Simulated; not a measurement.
# CaSnB2O6, a composed functional: a self-consistent calculation at fixed positions

Program: an electronic-structure code (development build), plane waves with its own PAW datasets. The cell is strained, with displaced atoms. It was generated, and needn't be a real material.

## Input

Lengths are in Å, energies in eV and positions fractional. Keys for the starting density, mixing and convergence are left out.

```yaml
crystal:
  lattice:
    - [2.410123, 4.124744, -0.0459]
    - [-2.430762, 4.13666, -0.13213]
    - [-2.328742, 1.269448, 5.239709]
  atoms:
    - { symbol: Ca, position: [0.986367, 0.014227, 0.984307] }
    - { symbol: Sn, position: [0.495557, 0.006634, 0.485771] }
    - { symbol: B, position: [0.25962, 0.53201, 0.716292] }
    - { symbol: B, position: [0.761378, 0.48389, 0.284278] }
    - { symbol: O, position: [0.541945, 0.197305, 0.73423] }
    - { symbol: O, position: [0.270224, 0.801702, 0.716058] }
    - { symbol: O, position: [0.983689, 0.563393, 0.738994] }
    - { symbol: O, position: [0.516474, 0.792998, 0.276506] }
    - { symbol: O, position: [0.724238, 0.2347, 0.273844] }
    - { symbol: O, position: [0.079838, 0.415681, 0.27397] }
kpoints:
  mp_grid: { grid: [5, 5, 4], shift: [0.0, 0.0, 0.5] }
magnetization:
  spin_polarized: false
scf:
  occupations: { method: fermi_dirac }
  lower_state_search: "off"
hamiltonian:
  pseudopotentials: { kind: paw }
  xc: { exchange: { b88: 0.84, pbe: 0.16 }, correlation: lyp }
basis:
  ecutwfc: 420
```

## Result

- Free energy: -11594.5342 eV per cell, -1159.4534 eV per atom (its zero depends on the PAW datasets)
- Energy extrapolated to zero smearing: -11594.5342 eV per cell
- Valence electrons: 66
- k-points at the start of the run: 50
- Spin: not polarised

Electrons near each atom are the smooth valence density's integral over a sphere (radii in Å: Ca 1.40, Sn 1.40, B 1.15, O 0.95). The spheres may overlap, only waves up to 11 Å⁻¹ are summed, and the values aren't ionic charges.

| Atom | Electrons |
|---|---|
| Ca 1 | 8.59 |
| Sn 2 | 13.17 |
| B 3 | 5.79 |
| B 4 | 5.64 |
| O 5 | 5.89 |
| O 6 | 6.00 |
| O 7 | 6.00 |
| O 8 | 6.04 |
| O 9 | 6.00 |
| O 10 | 5.97 |

Long-wave Fourier components of the smooth valence density, as the integral over the cell of the density times exp(-iG·r), in electrons:

| h k l | d, Å | Re | Im |
|---|---|---|---|
| 0 0 1 | 5.306 | -8.86 | -0.13 |
| 1 0 0 | 4.041 | -4.81 | 0.20 |
| 1 1 0 | 4.038 | -5.15 | 0.87 |
| 0 1 1 | 3.993 | -7.22 | 0.34 |
| 0 1 0 | 3.784 | 9.01 | -1.62 |
| 1 0 -1 | 3.678 | 7.30 | -0.96 |
| 1 1 1 | 3.602 | 4.60 | 3.34 |
| 1 1 -1 | 2.928 | 22.1 | -2.28 |
| 1 0 1 | 2.891 | 21.1 | 2.96 |
| 0 1 2 | 2.810 | 20.0 | 1.47 |
| 0 0 2 | 2.653 | -13.7 | 3.01 |
| 0 1 -1 | 2.600 | 2.39 | -1.19 |
| 1 0 -2 | 2.519 | 2.09 | 0.38 |
| 1 1 2 | 2.470 | 1.79 | -2.51 |

This state isn't known to be the ground state.
